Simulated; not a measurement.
# Ba2Br2F2, PBE: a self-consistent calculation at fixed positions

Program: an electronic-structure code (development build), plane waves with its own PAW datasets. The cell is strained, with displaced atoms. It was generated, and needn't be a real material.

## Input

Lengths are in Å, energies in eV and positions fractional. Keys for the starting density, mixing and convergence are left out.

```yaml
crystal:
  lattice:
    - [4.516755, -0.036719, -0.004645]
    - [-0.036719, 4.537276, 0.024232]
    - [-0.007668, 0.039997, 7.526757]
  atoms:
    - { symbol: Ba, position: [0.218437, 0.192104, 0.185577] }
    - { symbol: Ba, position: [0.740459, 0.737341, 0.784713] }
    - { symbol: Br, position: [0.245475, 0.293787, 0.655451] }
    - { symbol: Br, position: [0.759889, 0.767247, 0.354051] }
    - { symbol: F, position: [0.767506, 0.243853, 0.997913] }
    - { symbol: F, position: [0.228749, 0.69173, 0.993856] }
kpoints:
  mp_grid: { grid: [4, 4, 3], shift: [0.0, 0.5, 0.0] }
magnetization:
  spin_polarized: false
scf:
  occupations: { method: fermi_dirac }
  lower_state_search: "off"
hamiltonian:
  pseudopotentials: { kind: paw }
  xc: pbe
basis:
  ecutwfc: 420
```

## Result

- Free energy: -19094.9669 eV per cell, -3182.4945 eV per atom (its zero depends on the PAW datasets)
- Energy extrapolated to zero smearing: -19094.9669 eV per cell
- Valence electrons: 48
- k-points at the start of the run: 24
- Spin: not polarised

Electrons near each atom are the smooth valence density's integral over a sphere (radii in Å: Ba 1.40, Br 1.40, F 0.96). The spheres may overlap, only waves up to 11 Å⁻¹ are summed, and the values aren't ionic charges.

| Atom | Electrons |
|---|---|
| Ba 1 | 7.35 |
| Ba 2 | 7.34 |
| Br 3 | 6.14 |
| Br 4 | 6.14 |
| F 5 | 6.70 |
| F 6 | 6.69 |

Long-wave Fourier components of the smooth valence density, as its integral over the cell times exp(-iG·r), in electrons:

| h k l | d, Å | Re | Im |
|---|---|---|---|
| 0 0 1 | 7.526 | 11.4 | 1.02 |
| 0 1 0 | 4.537 | -1.22 | 0.09 |
| 1 0 0 | 4.516 | 2.82 | 0.11 |
| 0 1 1 | 3.904 | -3.66 | -4.95 |
| 1 0 -1 | 3.876 | 4.01 | 0.23 |
| 1 0 1 | 3.869 | -0.80 | -2.31 |
| 0 1 -1 | 3.867 | 1.61 | 1.99 |
| 0 0 2 | 3.763 | 1.92 | -0.67 |
| 1 -1 0 | 3.227 | 2.92 | 2.61 |
| 1 1 0 | 3.175 | -2.55 | 1.14 |
| 1 -1 -1 | 2.975 | -10.9 | 1.35 |
| 1 -1 1 | 2.956 | -13.1 | 1.25 |
| 1 1 1 | 2.932 | 10.2 | 0.34 |
| 1 1 -1 | 2.919 | 13.0 | 1.20 |

This state isn't known to be the ground state.
